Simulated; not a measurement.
# CrBr3Cs, PBE: a self-consistent calculation at fixed positions

Program: an electronic-structure code (development build), plane waves with its own PAW datasets. The cell is a known structure type with other elements put in, at an estimated volume. It was generated, and needn't be a real material.

## Input

Lengths are in Å, energies in eV and positions fractional. Keys for the starting density, mixing and convergence are left out.

```yaml
crystal:
  lattice:
    - [5.21284559, 0.0, 0.0]
    - [0.0, 5.21284559, 0.0]
    - [0.0, 0.0, 5.21284559]
  atoms:
    - { symbol: Cr, position: [0.0, 0.0, 0.0], spin: 3.0 }
    - { symbol: Br, position: [0.5, 0.0, 0.0] }
    - { symbol: Br, position: [0.0, 0.5, 0.0] }
    - { symbol: Br, position: [0.0, 0.0, 0.5] }
    - { symbol: Cs, position: [0.5, 0.5, 0.5] }
kpoints:
  mp_grid: { grid: [4, 4, 4], shift: [0.0, 0.0, 0.0] }
magnetization:
  spin_polarized: true
scf:
  occupations: { method: fermi_dirac }
hamiltonian:
  pseudopotentials: { kind: paw }
  xc: pbe
basis:
  ecutwfc: 420
```

## Result

- Free energy: -17403.5613 eV per cell, -3480.7123 eV per atom (its zero depends on the PAW datasets)
- Energy extrapolated to zero smearing: -17403.5381 eV per cell
- Valence electrons: 44
- k-points at the start of the run: 10
- Spin: collinear
- Total spin moment of the cell: about 4.0 μB

Electrons near each atom are the smooth valence density's integral over a sphere (radii in Å: Cr 1.40, Br 1.40, Cs 1.40). The spheres may overlap, only waves up to 11 Å⁻¹ are summed, and the values aren't ionic charges. The spin moments are the program's own, from other spheres that don't overlap.

| Atom | Electrons | Spin moment, μB |
|---|---|---|
| Cr 1 | 13.01 | 3.54 |
| Br 2 | 6.15 | 0.00 |
| Br 3 | 6.15 | 0.00 |
| Br 4 | 6.15 | 0.00 |
| Cs 5 | 6.69 | 0.00 |

Long-wave Fourier components of the smooth valence density, as its integral over the cell times exp(-iG·r), in electrons:

| h k l | d, Å | Re | Im |
|---|---|---|---|
| 0 0 1 | 5.213 | 11.1 | 0.00 |
| 0 1 0 | 5.213 | 11.1 | 0.00 |
| 1 0 0 | 5.213 | 11.1 | 0.00 |
| 0 1 1 | 3.686 | 10.7 | 0.00 |
| 0 1 -1 | 3.686 | 10.7 | 0.00 |
| 1 0 1 | 3.686 | 10.7 | 0.00 |
| 1 0 -1 | 3.686 | 10.7 | 0.00 |
| 1 1 0 | 3.686 | 10.7 | 0.00 |
| 1 -1 0 | 3.686 | 10.7 | 0.00 |
| 1 1 1 | 3.010 | -2.30 | 0.00 |
| 1 1 -1 | 3.010 | -2.30 | 0.00 |
| 1 -1 1 | 3.010 | -2.30 | 0.00 |
| 1 -1 -1 | 3.010 | -2.30 | 0.00 |
| 0 0 2 | 2.606 | 16.9 | 0.00 |

This state isn't known to be the ground state.
